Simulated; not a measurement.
# N2CLi2, r2SCAN: a self-consistent calculation at fixed positions

Program: an electronic-structure code (development build), plane waves with its own PAW datasets. The cell matches entry 4031435 of the Crystallography Open Database, at 0.993 times its volume per atom.

## Input

Lengths are in Å, energies in eV and positions fractional. Keys for the starting density, mixing and convergence are left out.

```yaml
crystal:
  lattice:
    - [0.0, 3.678064, 0.0]
    - [3.678064, 0.0, 0.0]
    - [1.839032, 1.839032, -4.323496]
  atoms:
    - { symbol: "N", position: [0.1419, 0.1419, 0.7162] }
    - { symbol: "N", position: [0.8581, 0.8581, 0.2838] }
    - { symbol: C, position: [0.0, 0.0, 0.0] }
    - { symbol: Li, position: [0.75, 0.25, 0.5] }
    - { symbol: Li, position: [0.25, 0.75, 0.5] }
kpoints:
  mp_grid: { grid: [5, 5, 4], shift: [0.0, 0.0, 0.0] }
magnetization:
  spin_polarized: false
scf:
  occupations: { method: fermi_dirac }
  lower_state_search: "off"
hamiltonian:
  pseudopotentials: { kind: paw }
  xc: r2scan
basis:
  ecutwfc: 500
```

## Result

- Free energy: -1435.3835 eV per cell, -287.0767 eV per atom (its zero depends on the PAW datasets)
- Energy extrapolated to zero smearing: -1435.3835 eV per cell
- Valence electrons: 20
- k-points at the start of the run: 33
- Spin: not polarised

Electrons near each atom are the smooth valence density's integral over a sphere (radii in Å: N 1.02, C 1.06, Li 1.40). The spheres may overlap, only waves up to 11 Å⁻¹ are summed, and the values aren't ionic charges.

| Atom | Electrons |
|---|---|
| N 1 | 5.40 |
| N 2 | 5.40 |
| C 3 | 5.25 |
| Li 4 | 3.32 |
| Li 5 | 3.32 |

Long-wave Fourier components of the smooth valence density, as its integral over the cell times exp(-iG·r), in electrons:

| h k l | d, Å | Re | Im |
|---|---|---|---|
| 0 0 1 | 4.324 | -3.52 | 0.00 |
| 0 1 0 | 3.385 | 7.22 | 0.00 |
| 0 1 1 | 3.385 | 7.22 | 0.00 |
| 1 0 0 | 3.385 | 7.22 | 0.00 |
| 1 0 1 | 3.385 | 7.22 | 0.00 |
| 1 1 1 | 2.601 | 4.43 | 0.00 |
| 1 -1 0 | 2.601 | 4.43 | 0.00 |
| 0 1 2 | 2.269 | -3.24 | 0.00 |
| 0 1 -1 | 2.269 | -3.24 | 0.00 |
| 1 0 2 | 2.269 | -3.24 | 0.00 |
| 1 0 -1 | 2.269 | -3.24 | 0.00 |
| 1 1 0 | 2.229 | 3.53 | 0.00 |
| 1 1 2 | 2.229 | 3.53 | 0.00 |
| 1 -1 1 | 2.229 | 3.53 | 0.00 |

This state isn't known to be the ground state.
